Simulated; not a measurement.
# Zn4P6, Hartree-Fock: a self-consistent calculation at fixed positions

Program: an electronic-structure code (development build), plane waves with its own PAW datasets. The cell is a known structure type with other elements put in, then strained and with its atoms displaced. It was generated, and needn't be a real material.

## Input

Lengths are in Å, energies in eV and positions fractional. Keys for the starting density, mixing and convergence are left out.

```yaml
crystal:
  lattice:
    - [5.353452, 0.062593, 0.034733]
    - [2.599652, -6.845925, 0.068688]
    - [1.320142, 0.047272, -4.255212]
  atoms:
    - { symbol: Zn, position: [0.136705, 0.761244, 0.978881] }
    - { symbol: Zn, position: [0.879712, 0.207803, 0.968169] }
    - { symbol: Zn, position: [0.493206, 0.48779, 0.501385] }
    - { symbol: Zn, position: [0.996064, 0.498647, 0.468826] }
    - { symbol: P, position: [0.670561, 0.015841, 0.508822] }
    - { symbol: P, position: [0.311791, 0.005576, 0.486507] }
    - { symbol: P, position: [0.590827, 0.208779, 0.832261] }
    - { symbol: P, position: [0.179832, 0.251283, 0.185429] }
    - { symbol: P, position: [0.436803, 0.750203, 0.191937] }
    - { symbol: P, position: [0.791751, 0.760846, 0.779988] }
kpoints:
  mp_grid: { grid: [2, 2, 3], shift: [0, 0, 0] }
magnetization:
  spin_polarized: false
scf:
  occupations: { method: fermi_dirac }
hamiltonian:
  pseudopotentials: { kind: paw }
  xc: hf
basis:
  ecutwfc: 420
```

## Result

The hybrid ran on the mesh above. Its free energy and density were then corrected to a 4×3×4 mesh, by adding the change that a PBE run showed between the two meshes.

- Free energy: -17564.2820 eV per cell, -1756.4282 eV per atom (its zero depends on the PAW datasets)
- Valence electrons: 78
- k-points at the start of the run: 8
- Spin: not polarised

Electrons near each atom are the smooth valence density's integral over a sphere (radii in Å: Zn 1.40, P 1.39). The spheres may overlap, only waves up to 11 Å⁻¹ are summed, and the values aren't ionic charges.

| Atom | Electrons |
|---|---|
| Zn 1 | 11.65 |
| Zn 2 | 12.09 |
| Zn 3 | 11.38 |
| Zn 4 | 11.73 |
| P 5 | 5.56 |
| P 6 | 5.24 |
| P 7 | 5.83 |
| P 8 | 5.15 |
| P 9 | 5.14 |
| P 10 | 5.02 |

Long-wave Fourier components of the smooth valence density, as its integral over the cell times exp(-iG·r), in electrons:

| h k l | d, Å | Re | Im |
|---|---|---|---|
| 0 1 0 | 6.875 | -9.00 | -1.02 |
| 1 0 0 | 4.828 | 7.76 | -0.38 |
| 1 1 0 | 4.773 | 10.4 | 1.57 |
| 0 0 1 | 4.263 | -1.72 | 1.46 |
| 1 0 1 | 3.757 | 6.45 | -0.42 |
| 1 1 1 | 3.704 | 10.2 | 4.19 |
| 0 1 -1 | 3.648 | 16.6 | -2.20 |
| 0 1 1 | 3.599 | 17.1 | 3.64 |
| 1 -1 0 | 3.446 | -11.2 | 2.18 |
| 0 2 0 | 3.438 | -3.19 | -3.22 |
| 1 2 0 | 3.386 | -6.30 | -1.63 |
| 1 -1 1 | 2.999 | -5.56 | 2.08 |
| 1 2 1 | 2.921 | -0.19 | -1.98 |
| 1 1 -1 | 2.829 | 18.1 | -3.59 |

This state isn't known to be the ground state.
